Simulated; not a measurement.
# RuCoSb2, PBE: a self-consistent calculation at fixed positions

Program: an electronic-structure code (development build), plane waves with its own PAW datasets. The cell is a known structure type with other elements put in, then strained and with its atoms displaced. It was generated, and needn't be a real material.

## Input

Lengths are in Å, energies in eV and positions fractional. Keys for the starting density, mixing and convergence are left out.

```yaml
crystal:
  lattice:
    - [4.081288, -0.025478, 0.002083]
    - [-2.062708, 3.541738, 0.000542]
    - [0.002642, 0.002319, 5.211433]
  atoms:
    - { symbol: Ru, position: [0.051346, 0.032806, 0.00478] }
    - { symbol: Co, position: [0.966838, 0.947932, 0.518247] }
    - { symbol: Sb, position: [0.366732, 0.716873, 0.258327] }
    - { symbol: Sb, position: [0.674674, 0.365642, 0.743146] }
kpoints:
  mp_grid: { grid: [5, 5, 4], shift: [0.0, 0.0, 0.0] }
magnetization:
  spin_polarized: false
scf:
  occupations: { method: fermi_dirac }
  lower_state_search: "off"
hamiltonian:
  pseudopotentials: { kind: paw }
  xc: pbe
basis:
  ecutwfc: 420
```

## Result

- Free energy: -23973.7158 eV per cell, -5993.4290 eV per atom (its zero depends on the PAW datasets)
- Energy extrapolated to zero smearing: -23973.6538 eV per cell
- Valence electrons: 63
- k-points at the start of the run: 51
- Spin: not polarised

Electrons near each atom are the smooth valence density's integral over a sphere (radii in Å: Ru 1.40, Co 1.39, Sb 1.40). The spheres may overlap, only waves up to 11 Å⁻¹ are summed, and the values aren't ionic charges.

| Atom | Electrons |
|---|---|
| Ru 1 | 15.33 |
| Co 2 | 16.92 |
| Sb 3 | 13.23 |
| Sb 4 | 13.26 |

Long-wave Fourier components of the smooth valence density, as its integral over the cell times exp(-iG·r), in electrons:

| h k l | d, Å | Re | Im |
|---|---|---|---|
| 0 0 1 | 5.211 | -2.90 | 1.35 |
| 1 -1 0 | 3.552 | 15.0 | -4.19 |
| 0 1 0 | 3.529 | 15.0 | 4.47 |
| 1 0 0 | 3.514 | 12.5 | 0.80 |
| 1 -1 1 | 2.936 | 12.7 | 3.44 |
| 1 -1 -1 | 2.935 | -17.7 | -2.76 |
| 0 1 1 | 2.923 | 12.2 | -9.02 |
| 0 1 -1 | 2.921 | -16.5 | -3.27 |
| 1 0 1 | 2.915 | -17.1 | -2.66 |
| 1 0 -1 | 2.912 | 11.7 | -8.58 |
| 0 0 2 | 2.606 | 4.12 | -3.03 |
| 1 -1 2 | 2.102 | 20.3 | -3.92 |
| 1 -1 -2 | 2.101 | 23.1 | 1.67 |
| 0 1 2 | 2.097 | 20.3 | -1.78 |

This state isn't known to be the ground state.
